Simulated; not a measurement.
# Ni4Se8, a composed functional: a self-consistent calculation at fixed positions

Program: an electronic-structure code (development build), plane waves with its own PAW datasets. The cell is a known structure type with other elements put in, then strained and with its atoms displaced. It was generated, and needn't be a real material.

## Input

Lengths are in Å, energies in eV and positions fractional. Keys for the starting density, mixing and convergence are left out.

```yaml
crystal:
  lattice:
    - [5.786184, 0.13698, -0.164256]
    - [0.13698, 6.339253, 0.026952]
    - [-0.164256, 0.026952, 6.055048]
  atoms:
    - { symbol: Ni, position: [0.98304, 0.989453, 0.988041] }
    - { symbol: Ni, position: [0.512054, 0.017222, 0.486592] }
    - { symbol: Ni, position: [0.50808, 0.511742, 0.004097] }
    - { symbol: Ni, position: [0.014801, 0.490949, 0.518165] }
    - { symbol: Se, position: [0.602085, 0.623587, 0.640616] }
    - { symbol: Se, position: [0.87166, 0.358441, 0.1262] }
    - { symbol: Se, position: [0.137738, 0.868832, 0.377611] }
    - { symbol: Se, position: [0.365131, 0.132776, 0.863652] }
    - { symbol: Se, position: [0.380909, 0.363359, 0.372177] }
    - { symbol: Se, position: [0.121794, 0.621589, 0.89097] }
    - { symbol: Se, position: [0.861657, 0.11831, 0.626855] }
    - { symbol: Se, position: [0.636514, 0.861418, 0.116369] }
kpoints:
  mp_grid: { grid: [3, 3, 3], shift: [0.0, 0.0, 0.5] }
magnetization:
  spin_polarized: false
scf:
  occupations: { method: fermi_dirac }
  lower_state_search: "off"
hamiltonian:
  pseudopotentials: { kind: paw }
  xc: { exchange: { pbe: 0.74, b88: 0.26 }, correlation: pbesol }
total_charge: 1
basis:
  ecutwfc: 420
```

## Result

- Free energy: -67228.1538 eV per cell, -5602.3462 eV per atom (its zero depends on the PAW datasets)
- Energy extrapolated to zero smearing: -67228.0167 eV per cell
- Valence electrons: 199
- k-points at the start of the run: 14
- Spin: not polarised

Electrons near each atom are the smooth valence density's integral over a sphere (radii in Å: Ni 1.38, Se 1.40). The spheres may overlap, only waves up to 11 Å⁻¹ are summed, and the values aren't ionic charges.

| Atom | Electrons |
|---|---|
| Ni 1 | 17.64 |
| Ni 2 | 17.70 |
| Ni 3 | 17.72 |
| Ni 4 | 17.41 |
| Se 5 | 14.83 |
| Se 6 | 14.85 |
| Se 7 | 14.80 |
| Se 8 | 14.78 |
| Se 9 | 14.89 |
| Se 10 | 14.89 |
| Se 11 | 14.92 |
| Se 12 | 14.87 |

Long-wave Fourier components of the smooth valence density, as its integral over the cell times exp(-iG·r), in electrons:

| h k l | d, Å | Re | Im |
|---|---|---|---|
| 0 1 0 | 6.334 | 0.12 | -1.28 |
| 0 0 1 | 6.048 | 1.95 | 2.48 |
| 1 0 0 | 5.775 | -2.10 | 1.69 |
| 0 1 1 | 4.397 | -2.59 | 5.08 |
| 1 1 0 | 4.368 | 2.41 | 5.14 |
| 0 1 -1 | 4.351 | -2.08 | 6.99 |
| 1 0 -1 | 4.298 | 2.74 | 2.36 |
| 1 -1 0 | 4.174 | 1.37 | 4.15 |
| 1 0 1 | 4.065 | 2.88 | 6.77 |
| 1 1 -1 | 3.601 | 23.8 | -3.01 |
| 1 -1 -1 | 3.514 | 30.0 | -1.18 |
| 1 1 1 | 3.484 | 24.1 | -3.54 |
| 1 -1 1 | 3.362 | 26.3 | 3.13 |
| 0 2 0 | 3.167 | 48.9 | -2.07 |

This state isn't known to be the ground state.
